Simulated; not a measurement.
# Na2F22Zr4Pd2, PBE: a self-consistent calculation at fixed positions

Program: an electronic-structure code (development build), plane waves with its own PAW datasets. The cell is a slab in vacuum. It was generated, and needn't be a real material.

## Input

Lengths are in Å, energies in eV and positions fractional. Keys for the starting density, mixing and convergence are left out.

```yaml
crystal:
  lattice:
    - [5.753284, 0.0, 0.0]
    - [-1.656365, -5.50439, 0.0]
    - [0.0, 0.0, 26.313137]
  atoms:
    - { symbol: Na, position: [0.347324, 0.651785, 0.251816] }
    - { symbol: Na, position: [0.726289, 0.277367, 0.519519] }
    - { symbol: F, position: [0.368457, 0.620811, 0.079543] }
    - { symbol: F, position: [0.741794, 0.252167, 0.345828] }
    - { symbol: F, position: [0.96444, 0.034344, 0.160016] }
    - { symbol: F, position: [0.340527, 0.676017, 0.427693] }
    - { symbol: F, position: [0.664151, 0.331105, 0.118094] }
    - { symbol: F, position: [0.043867, 0.963337, 0.386161] }
    - { symbol: F, position: [0.457175, 0.967266, 0.171487] }
    - { symbol: F, position: [0.831812, 0.592878, 0.437779] }
    - { symbol: F, position: [0.873421, 0.70902, 0.065815] }
    - { symbol: F, position: [0.248316, 0.334351, 0.332378] }
    - { symbol: Zr, position: [0.565352, 0.431291, 0.046201] }
    - { symbol: Zr, position: [0.946108, 0.064729, 0.31311] }
    - { symbol: Zr, position: [0.774036, 0.238222, 0.191167] }
    - { symbol: Zr, position: [0.134553, 0.859489, 0.457299] }
    - { symbol: Pd, position: [0.160839, 0.831595, 0.117287] }
    - { symbol: Pd, position: [0.539149, 0.461115, 0.384971] }
    - { symbol: F, position: [0.685098, 0.983182, 0.253077] }
    - { symbol: F, position: [0.060876, 0.613397, 0.518495] }
    - { symbol: F, position: [0.017332, 0.314163, 0.253404] }
    - { symbol: F, position: [0.395953, 0.948478, 0.519642] }
    - { symbol: F, position: [0.292123, 0.13029, 0.065704] }
    - { symbol: F, position: [0.666847, 0.759522, 0.331618] }
    - { symbol: F, position: [0.035761, 0.541185, 0.169787] }
    - { symbol: F, position: [0.413076, 0.172133, 0.436631] }
    - { symbol: F, position: [0.758469, 0.249403, 0.014683] }
    - { symbol: F, position: [0.134152, 0.877853, 0.281864] }
    - { symbol: F, position: [0.579739, 0.422324, 0.223105] }
    - { symbol: F, position: [0.955479, 0.054225, 0.489353] }
kpoints:
  mp_grid: { grid: [3, 3, 1], shift: [0.0, 0.5, 0.0] }
magnetization:
  spin_polarized: false
scf:
  occupations: { method: fermi_dirac, width: 0.0247 }
  lower_state_search: "off"
hamiltonian:
  pseudopotentials: { kind: paw }
  xc: pbe
basis:
  ecutwfc: 420
```

## Result

- Free energy: -51464.1725 eV per cell, -1715.4724 eV per atom (its zero depends on the PAW datasets)
- Energy extrapolated to zero smearing: -51464.1406 eV per cell
- Valence electrons: 256
- k-points at the start of the run: 5
- Spin: not polarised

Electrons near each atom are the smooth valence density's integral over a sphere (radii in Å: Na 1.40, F 0.96, Zr 1.40, Pd 1.40). The spheres may overlap, only waves up to 11 Å⁻¹ are summed, and the values aren't ionic charges.

| Atom | Electrons |
|---|---|
| Na 1 | 8.35 |
| Na 2 | 8.26 |
| F 3 | 6.73 |
| F 4 | 6.73 |
| F 5 | 6.74 |
| F 6 | 6.74 |
| F 7 | 6.74 |
| F 8 | 6.77 |
| F 9 | 6.71 |
| F 10 | 6.72 |
| F 11 | 6.70 |
| F 12 | 6.73 |
| Zr 13 | 10.33 |
| Zr 14 | 10.52 |
| Zr 15 | 10.44 |
| Zr 16 | 10.54 |
| Pd 17 | 17.10 |
| Pd 18 | 16.93 |
| F 19 | 6.77 |
| F 20 | 6.68 |
| F 21 | 6.79 |
| F 22 | 6.66 |
| F 23 | 6.70 |
| F 24 | 6.71 |
| F 25 | 6.74 |
| F 26 | 6.70 |
| F 27 | 6.71 |
| F 28 | 6.76 |
| F 29 | 6.74 |
| F 30 | 6.75 |

Long-wave Fourier components of the smooth valence density, as its integral over the cell times exp(-iG·r), in electrons:

| h k l | d, Å | Re | Im |
|---|---|---|---|
| 0 0 1 | 26.313 | -24.9 | -150 |
| 0 0 2 | 13.157 | 15.5 | -5.17 |
| 0 0 3 | 8.771 | -22.5 | -47.6 |
| 0 0 4 | 6.578 | 1.49 | -10.3 |
| 1 0 0 | 5.509 | 3.95 | 4.20 |
| 0 1 0 | 5.504 | 3.41 | -5.59 |
| 1 0 1 | 5.392 | -1.58 | -0.01 |
| 1 0 -1 | 5.392 | -7.35 | 6.37 |
| 0 1 1 | 5.388 | -10.3 | -6.23 |
| 0 1 -1 | 5.388 | -2.51 | -0.32 |
| 0 0 5 | 5.263 | -20.0 | -10.6 |
| 1 0 2 | 5.082 | -10.5 | -13.6 |
| 1 0 -2 | 5.082 | -0.20 | 1.93 |
| 0 1 2 | 5.078 | -0.57 | 0.54 |

This state isn't known to be the ground state.
